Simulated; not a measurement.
# Tb2O4, r2SCAN: a self-consistent calculation at fixed positions

Program: an electronic-structure code (development build), plane waves with its own PAW datasets. The cell is a known structure type with other elements put in, at an estimated volume. It was generated, and needn't be a real material.

## Input

Lengths are in Å, energies in eV and positions fractional. Keys for the starting density, mixing and convergence are left out.

```yaml
crystal:
  lattice:
    - [2.58564928, 2.58564928, 0.0]
    - [-2.58564928, 2.58564928, 0.0]
    - [0.0, 0.0, 5.17129855]
  atoms:
    - { symbol: Tb, position: [0.0, 0.0, 0.0], spin: 7.0 }
    - { symbol: Tb, position: [0.5, 0.5, 0.5], spin: -7.0 }
    - { symbol: O, position: [0.5, 0.0, 0.25] }
    - { symbol: O, position: [0.0, 0.5, 0.75] }
    - { symbol: O, position: [0.5, 0.0, 0.75] }
    - { symbol: O, position: [0.0, 0.5, 0.25] }
kpoints:
  mp_grid: { grid: [5, 5, 4], shift: [0.5, 0.5, 0.0] }
magnetization:
  spin_polarized: true
scf:
  occupations: { method: fermi_dirac }
hamiltonian:
  pseudopotentials: { kind: paw }
  xc: r2scan
basis:
  ecutwfc: 500
```

## Result

- Free energy: -22197.9281 eV per cell, -3699.6547 eV per atom (its zero depends on the PAW datasets)
- Energy extrapolated to zero smearing: -22197.9233 eV per cell
- Valence electrons: 62
- k-points at the start of the run: 18
- Spin: collinear
- Total spin moment of the cell: about 0.0 μB

Electrons near each atom are the smooth valence density's integral over a sphere (radii in Å: Tb 1.40, O 0.95). The spheres may overlap, only waves up to 11 Å⁻¹ are summed, and the values aren't ionic charges. The spin moments are the program's own, from other spheres that don't overlap.

| Atom | Electrons | Spin moment, μB |
|---|---|---|
| Tb 1 | 16.94 | 6.42 |
| Tb 2 | 16.94 | -6.42 |
| O 3 | 5.79 | 0.00 |
| O 4 | 5.79 | 0.00 |
| O 5 | 5.79 | 0.00 |
| O 6 | 5.79 | 0.00 |

Long-wave Fourier components of the smooth valence density, as its integral over the cell times exp(-iG·r), in electrons:

| h k l | d, Å | Re | Im |
|---|---|---|---|
| 0 1 1 | 2.986 | 22.7 | 0.00 |
| 0 1 -1 | 2.986 | 22.7 | 0.00 |
| 1 0 1 | 2.986 | 22.7 | 0.00 |
| 1 0 -1 | 2.986 | 22.7 | 0.00 |
| 1 1 0 | 2.586 | 3.61 | 0.00 |
| 1 -1 0 | 2.586 | 3.61 | 0.00 |
| 0 0 2 | 2.586 | 3.61 | 0.00 |
| 0 2 0 | 1.828 | 23.7 | 0.00 |
| 2 0 0 | 1.828 | 23.7 | 0.00 |
| 1 1 2 | 1.828 | 23.7 | 0.00 |
| 1 1 -2 | 1.828 | 23.7 | 0.00 |
| 1 -1 2 | 1.828 | 23.7 | 0.00 |
| 1 -1 -2 | 1.828 | 23.7 | 0.00 |
| 1 2 1 | 1.559 | 9.71 | 0.00 |

This state isn't known to be the ground state. An open f shell has many self-consistent states, and a run often ends in a higher one.
